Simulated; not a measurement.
# B4Ir4Eu2, PBE +U: a self-consistent calculation at fixed positions

Program: an electronic-structure code (development build), plane waves with its own PAW datasets. The cell is a known structure type with other elements put in, at an estimated volume. It was generated, and needn't be a real material.

## Input

Lengths are in Å, energies in eV and positions fractional. Keys for the starting density, mixing and convergence are left out.

```yaml
crystal:
  lattice:
    - [0.0, 4.70829512, 2.95950004]
    - [0.0, -4.70829512, 2.95950004]
    - [5.46822181, 0.0, -2.95950004]
  atoms:
    - { symbol: B, position: [0.694, 0.806, 0.25] }
    - { symbol: B, position: [0.056, 0.444, 0.25] }
    - { symbol: B, position: [0.306, 0.194, 0.75] }
    - { symbol: B, position: [0.944, 0.556, 0.75] }
    - { symbol: Ir, position: [0.74713, 0.49713, 0.99426] }
    - { symbol: Ir, position: [0.00287, 0.75287, 0.50574] }
    - { symbol: Ir, position: [0.25287, 0.50287, 0.00574] }
    - { symbol: Ir, position: [0.99713, 0.24713, 0.49426] }
    - { symbol: Eu, position: [0.375, 0.125, 0.25] }
    - { symbol: Eu, position: [0.625, 0.875, 0.75] }
kpoints:
  mp_grid: { grid: [4, 4, 4], shift: [0.0, 0.0, 0.0] }
magnetization:
  spin_polarized: true
scf:
  occupations: { method: fermi_dirac }
hamiltonian:
  pseudopotentials: { kind: paw }
  xc: pbe
  hubbard:
    projectors: all-electron-ortho-atomic
    sites: [{ species: Eu, l: f, u_eff: 3.58 }]
basis:
  ecutwfc: 420
```

## Result

- Free energy: -65903.9202 eV per cell, -6590.3920 eV per atom (its zero depends on the PAW datasets)
- Energy extrapolated to zero smearing: -65903.8775 eV per cell
- Valence electrons: 114
- k-points at the start of the run: 18
- Spin: collinear
- Total spin moment of the cell: about 13.9 μB

Electrons near each atom are the smooth valence density's integral over a sphere (radii in Å: B 1.15, Ir 1.40, Eu 1.40). The spheres may overlap, only waves up to 11 Å⁻¹ are summed, and the values aren't ionic charges. The spin moments are the program's own, from other spheres that don't overlap.

| Atom | Electrons | Spin moment, μB |
|---|---|---|
| B 1 | 3.09 | -0.01 |
| B 2 | 3.09 | -0.01 |
| B 3 | 3.09 | -0.01 |
| B 4 | 3.09 | -0.01 |
| Ir 5 | 16.36 | -0.01 |
| Ir 6 | 16.36 | -0.01 |
| Ir 7 | 16.36 | -0.01 |
| Ir 8 | 16.36 | -0.01 |
| Eu 9 | 14.89 | 6.79 |
| Eu 10 | 14.89 | 6.79 |

Long-wave Fourier components of the smooth valence density, as its integral over the cell times exp(-iG·r), in electrons:

| h k l | d, Å | Re | Im |
|---|---|---|---|
| 1 0 0 | 4.556 | 10.4 | 0.00 |
| 0 1 0 | 4.556 | -10.4 | 0.00 |
| 0 1 -1 | 4.556 | -10.4 | 0.00 |
| 1 0 -1 | 4.556 | -10.4 | 0.00 |
| 1 -1 1 | 3.568 | -16.1 | 0.00 |
| 1 -1 -1 | 3.568 | 16.1 | 0.00 |
| 0 1 1 | 2.948 | -32.7 | 0.00 |
| 0 1 -2 | 2.948 | -32.7 | 0.00 |
| 1 0 1 | 2.948 | -32.7 | 0.00 |
| 1 0 -2 | 2.948 | 32.7 | 0.00 |
| 0 0 2 | 2.734 | 13.1 | 0.00 |
| 2 -1 0 | 2.688 | 1.87 | 0.00 |
| 2 -1 -1 | 2.688 | 1.87 | 0.00 |
| 1 -2 0 | 2.688 | -1.87 | 0.00 |

This state isn't known to be the ground state.
